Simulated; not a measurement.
# B4Ru6Pd2, r2SCAN: a self-consistent calculation at fixed positions

Program: an electronic-structure code (development build), plane waves with its own PAW datasets. The cell is a slab in vacuum. It was generated, and needn't be a real material.

## Input

Lengths are in Å, energies in eV and positions fractional. Keys for the starting density, mixing and convergence are left out.

```yaml
crystal:
  lattice:
    - [5.291706, 0.0, 0.0]
    - [-2.678422, -4.52765, 0.0]
    - [0.0, 0.0, 13.916934]
  atoms:
    - { symbol: B, position: [0.706875, 0.35314, 0.162925] }
    - { symbol: B, position: [0.604715, 0.312926, 0.376297] }
    - { symbol: B, position: [0.399638, 0.693476, 0.149975] }
    - { symbol: B, position: [0.296856, 0.63535, 0.363145] }
    - { symbol: Ru, position: [0.504815, 0.980091, 0.05113] }
    - { symbol: Ru, position: [0.477244, 0.009403, 0.279616] }
    - { symbol: Ru, position: [0.983282, 0.460138, 0.060206] }
    - { symbol: Ru, position: [0.026137, 0.51062, 0.256066] }
    - { symbol: Ru, position: [0.480116, 0.483592, 0.059101] }
    - { symbol: Ru, position: [0.504018, 0.511029, 0.24898] }
    - { symbol: Pd, position: [0.98805, 0.998557, 0.164728] }
    - { symbol: Pd, position: [0.977623, 0.026823, 0.394926] }
kpoints:
  mp_grid: { grid: [4, 4, 1], shift: [0.5, 0.5, 0.0] }
magnetization:
  spin_polarized: false
scf:
  occupations: { method: fermi_dirac }
  lower_state_search: "off"
hamiltonian:
  pseudopotentials: { kind: paw }
  xc: r2scan
basis:
  ecutwfc: 500
```

## Result

- Free energy: -49928.6738 eV per cell, -4160.7228 eV per atom (its zero depends on the PAW datasets)
- Energy extrapolated to zero smearing: -49928.4329 eV per cell
- Valence electrons: 144
- k-points at the start of the run: 8
- Spin: not polarised

Electrons near each atom are the smooth valence density's integral over a sphere (radii in Å: B 1.15, Ru 1.40, Pd 1.40). The spheres may overlap, only waves up to 11 Å⁻¹ are summed, and the values aren't ionic charges.

| Atom | Electrons |
|---|---|
| B 1 | 3.66 |
| B 2 | 2.62 |
| B 3 | 3.97 |
| B 4 | 2.87 |
| Ru 5 | 15.39 |
| Ru 6 | 15.66 |
| Ru 7 | 15.43 |
| Ru 8 | 15.76 |
| Ru 9 | 15.51 |
| Ru 10 | 15.82 |
| Pd 11 | 17.14 |
| Pd 12 | 16.91 |

Long-wave Fourier components of the smooth valence density, as its integral over the cell times exp(-iG·r), in electrons:

| h k l | d, Å | Re | Im |
|---|---|---|---|
| 0 0 1 | 13.917 | 34.8 | -97.7 |
| 0 0 2 | 6.958 | -15.8 | -20.3 |
| 0 0 3 | 4.639 | 16.4 | -15.0 |
| 1 -1 0 | 4.583 | 0.58 | 8.97 |
| 1 0 0 | 4.554 | -0.45 | -0.17 |
| 0 1 0 | 4.528 | 0.32 | -4.21 |
| 1 -1 1 | 4.353 | -7.60 | -0.65 |
| 1 -1 -1 | 4.353 | -16.4 | 4.18 |
| 1 0 1 | 4.329 | -14.8 | -1.58 |
| 1 0 -1 | 4.329 | -12.5 | 1.99 |
| 0 1 1 | 4.306 | -17.8 | -0.28 |
| 0 1 -1 | 4.306 | -14.8 | 0.68 |
| 1 -1 2 | 3.828 | -0.38 | 6.34 |
| 1 -1 -2 | 3.828 | -1.49 | 1.32 |

This state isn't known to be the ground state.
